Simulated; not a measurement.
# Cd4As6I2, r2SCAN: a self-consistent calculation at fixed positions

Program: an electronic-structure code (development build), plane waves with its own PAW datasets. The cell is disordered. It was generated, and needn't be a real material.

## Input

Lengths are in Å, energies in eV and positions fractional. Keys for the starting density, mixing and convergence are left out.

```yaml
crystal:
  lattice:
    - [6.495304, 0.321067, -0.278885]
    - [-1.176652, 7.302134, -0.631678]
    - [0.358152, -0.168756, 6.776918]
  atoms:
    - { symbol: Cd, position: [0.891947, 0.256756, 0.544951] }
    - { symbol: Cd, position: [0.160355, 0.138129, 0.054695] }
    - { symbol: Cd, position: [0.858982, 0.453529, 0.155451] }
    - { symbol: Cd, position: [0.560211, 0.996625, 0.251543] }
    - { symbol: As, position: [0.209676, 0.714639, 0.032513] }
    - { symbol: As, position: [0.624074, 0.668994, 0.901014] }
    - { symbol: As, position: [0.697706, 0.695623, 0.492487] }
    - { symbol: As, position: [0.597248, 0.190262, 0.880289] }
    - { symbol: As, position: [0.287605, 0.403209, 0.768402] }
    - { symbol: As, position: [0.044937, 0.903543, 0.371071] }
    - { symbol: I, position: [0.348035, 0.873966, 0.674609] }
    - { symbol: I, position: [0.292923, 0.500267, 0.360395] }
kpoints:
  mp_grid: { grid: [3, 3, 3], shift: [0.0, 0.5, 0.5] }
magnetization:
  spin_polarized: false
scf:
  occupations: { method: fermi_dirac }
  lower_state_search: "off"
hamiltonian:
  pseudopotentials: { kind: paw }
  xc: r2scan
basis:
  ecutwfc: 500
```

## Result

- Free energy: -77310.9228 eV per cell, -6442.5769 eV per atom (its zero depends on the PAW datasets)
- Energy extrapolated to zero smearing: -77310.8243 eV per cell
- Valence electrons: 204
- k-points at the start of the run: 14
- Spin: not polarised

Electrons near each atom are the smooth valence density's integral over a sphere (radii in Å: Cd 1.40, As 1.40, I 1.40). The spheres may overlap, only waves up to 11 Å⁻¹ are summed, and the values aren't ionic charges.

| Atom | Electrons |
|---|---|
| Cd 1 | 18.56 |
| Cd 2 | 18.60 |
| Cd 3 | 18.62 |
| Cd 4 | 18.56 |
| As 5 | 13.80 |
| As 6 | 13.70 |
| As 7 | 13.78 |
| As 8 | 13.75 |
| As 9 | 13.76 |
| As 10 | 13.80 |
| I 11 | 15.06 |
| I 12 | 15.08 |

Long-wave Fourier components of the smooth valence density, as the integral over the cell of the density times exp(-iG·r), in electrons:

| h k l | d, Å | Re | Im |
|---|---|---|---|
| 0 1 0 | 7.330 | -1.98 | -0.87 |
| 0 0 1 | 6.741 | 6.13 | -15.1 |
| 1 0 0 | 6.473 | -6.04 | -9.62 |
| 0 1 -1 | 5.281 | -7.60 | -2.74 |
| 1 -1 0 | 5.128 | -15.0 | 13.1 |
| 0 1 1 | 4.695 | 2.76 | -14.1 |
| 1 0 -1 | 4.678 | -15.0 | 7.67 |
| 1 0 1 | 4.660 | -1.80 | -34.0 |
| 1 1 0 | 4.616 | -2.96 | -25.3 |
| 1 -1 1 | 4.247 | -10.6 | -11.8 |
| 1 1 -1 | 3.953 | -12.2 | -11.2 |
| 1 -1 -1 | 3.934 | 1.77 | -28.7 |
| 1 1 1 | 3.679 | -5.83 | 7.21 |
| 0 2 0 | 3.665 | -3.41 | -1.03 |

This state isn't known to be the ground state.
